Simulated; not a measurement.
# TbRh2Si2, r2SCAN: a self-consistent calculation at fixed positions

Program: an electronic-structure code (development build), plane waves with its own PAW datasets. The cell is strained, with displaced atoms. It was generated, and needn't be a real material.

## Input

Lengths are in Å, energies in eV and positions fractional. Keys for the starting density, mixing and convergence are left out.

```yaml
crystal:
  lattice:
    - [-0.005636, 4.048333, 0.010068]
    - [4.049948, -0.005636, -0.00237]
    - [2.025082, 2.008919, -4.9925]
  atoms:
    - { symbol: Tb, position: [0.015377, 0.976406, 0.041125] }
    - { symbol: Rh, position: [0.70599, 0.277816, 0.451317] }
    - { symbol: Rh, position: [0.17932, 0.826977, 0.448297] }
    - { symbol: Si, position: [0.379165, 0.344332, 0.221225] }
    - { symbol: Si, position: [0.644481, 0.582484, 0.757973] }
kpoints:
  mp_grid: { grid: [5, 5, 4], shift: [0.5, 0.5, 0.0] }
magnetization:
  spin_polarized: true
scf:
  occupations: { method: fermi_dirac }
hamiltonian:
  pseudopotentials: { kind: paw }
  xc: r2scan
basis:
  ecutwfc: 500
```

## Result

- Free energy: -24068.4553 eV per cell, -4813.6911 eV per atom (its zero depends on the PAW datasets)
- Energy extrapolated to zero smearing: -24068.4133 eV per cell
- Valence electrons: 61
- k-points at the start of the run: 51
- Spin: collinear
- Total spin moment of the cell: about 6.1 μB

Electrons near each atom are the smooth valence density's integral over a sphere (radii in Å: Tb 1.40, Rh 1.40, Si 1.40). The spheres may overlap, only waves up to 11 Å⁻¹ are summed, and the values aren't ionic charges. The spin moments are the program's own, from other spheres that don't overlap.

| Atom | Electrons | Spin moment, μB |
|---|---|---|
| Tb 1 | 16.89 | 5.97 |
| Rh 2 | 16.67 | 0.01 |
| Rh 3 | 16.91 | 0.00 |
| Si 4 | 4.79 | -0.01 |
| Si 5 | 3.77 | -0.01 |

Long-wave Fourier components of the smooth valence density, as its integral over the cell times exp(-iG·r), in electrons:

| h k l | d, Å | Re | Im |
|---|---|---|---|
| 0 0 1 | 4.996 | -11.7 | -12.8 |
| 1 0 0 | 3.759 | 12.9 | -0.41 |
| 0 1 1 | 3.755 | 7.02 | -2.24 |
| 0 1 0 | 3.752 | 14.4 | 0.08 |
| 1 0 1 | 3.746 | 7.79 | -6.12 |
| 1 -1 0 | 2.867 | -2.90 | -16.2 |
| 1 1 1 | 2.859 | -6.77 | -8.87 |
| 1 0 -1 | 2.578 | 9.38 | 1.45 |
| 0 1 2 | 2.574 | 12.4 | -2.61 |
| 0 1 -1 | 2.571 | 7.50 | 5.95 |
| 1 0 2 | 2.566 | 9.78 | -4.18 |
| 0 0 2 | 2.498 | 21.8 | 5.64 |
| 1 -1 -1 | 2.491 | 26.0 | 6.57 |
| 1 1 0 | 2.485 | 27.4 | 1.06 |

This state isn't known to be the ground state. An open f shell has many self-consistent states, and a run often ends in a higher one.
